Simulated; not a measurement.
# NiS, PBEsol +U: a self-consistent calculation at fixed positions

Program: an electronic-structure code (development build), plane waves with its own PAW datasets. The cell is a known structure type with other elements put in, at an estimated volume. It was generated, and needn't be a real material.

## Input

Lengths are in Å, energies in eV and positions fractional. Keys for the starting density, mixing and convergence are left out.

```yaml
crystal:
  lattice:
    - [0.0, 2.47544241, 2.47544241]
    - [2.47544241, 0.0, 2.47544241]
    - [2.47544241, 2.47544241, 0.0]
  atoms:
    - { symbol: Ni, position: [0.0, 0.0, 0.0], spin: 2.0 }
    - { symbol: S, position: [0.5, 0.5, 0.5] }
kpoints:
  mp_grid: { grid: [6, 6, 6], shift: [0.0, 0.0, 0.0] }
magnetization:
  spin_polarized: true
scf:
  occupations: { method: fermi_dirac }
hamiltonian:
  pseudopotentials: { kind: paw }
  xc: pbesol
  hubbard:
    projectors: all-electron-ortho-atomic
    sites: [{ species: Ni, l: d, u_eff: 2.22 }]
basis:
  ecutwfc: 420
```

## Result

- Free energy: -6689.1568 eV per cell, -3344.5784 eV per atom (its zero depends on the PAW datasets)
- Energy extrapolated to zero smearing: -6689.1350 eV per cell
- Valence electrons: 24
- k-points at the start of the run: 16
- Spin: collinear
- Total spin moment of the cell: about 1.3 μB

Electrons near each atom are the smooth valence density's integral over a sphere (radii in Å: Ni 1.38, S 1.32). The spheres may overlap, only waves up to 11 Å⁻¹ are summed, and the values aren't ionic charges. The spin moments are the program's own, from other spheres that don't overlap.

| Atom | Electrons | Spin moment, μB |
|---|---|---|
| Ni 1 | 17.43 | 1.10 |
| S 2 | 5.31 | 0.14 |

Eigenvalues of the Hubbard occupation matrices (spin up; spin down):

- Ni 1 3d: 0.94 0.94 0.99 0.99 0.99; 0.43 0.43 0.98 0.98 0.98

Long-wave Fourier components of the smooth valence density, as the integral over the cell of the density times exp(-iG·r), in electrons:

| h k l | d, Å | Re | Im |
|---|---|---|---|
| 0 0 1 | 2.858 | 10.9 | 0.00 |
| 0 1 0 | 2.858 | 10.9 | 0.00 |
| 1 0 0 | 2.858 | 10.9 | 0.00 |
| 1 1 1 | 2.858 | 10.9 | 0.00 |
| 0 1 1 | 2.475 | 13.9 | 0.00 |
| 1 0 1 | 2.475 | 13.9 | 0.00 |
| 1 1 0 | 2.475 | 13.9 | 0.00 |
| 0 1 -1 | 1.750 | 9.66 | 0.00 |
| 1 0 -1 | 1.750 | 9.66 | 0.00 |
| 1 1 2 | 1.750 | 9.66 | 0.00 |
| 1 2 1 | 1.750 | 9.66 | 0.00 |
| 1 -1 0 | 1.750 | 9.66 | 0.00 |
| 2 1 1 | 1.750 | 9.66 | 0.00 |
| 0 1 2 | 1.493 | 7.84 | 0.00 |

This state isn't known to be the ground state.
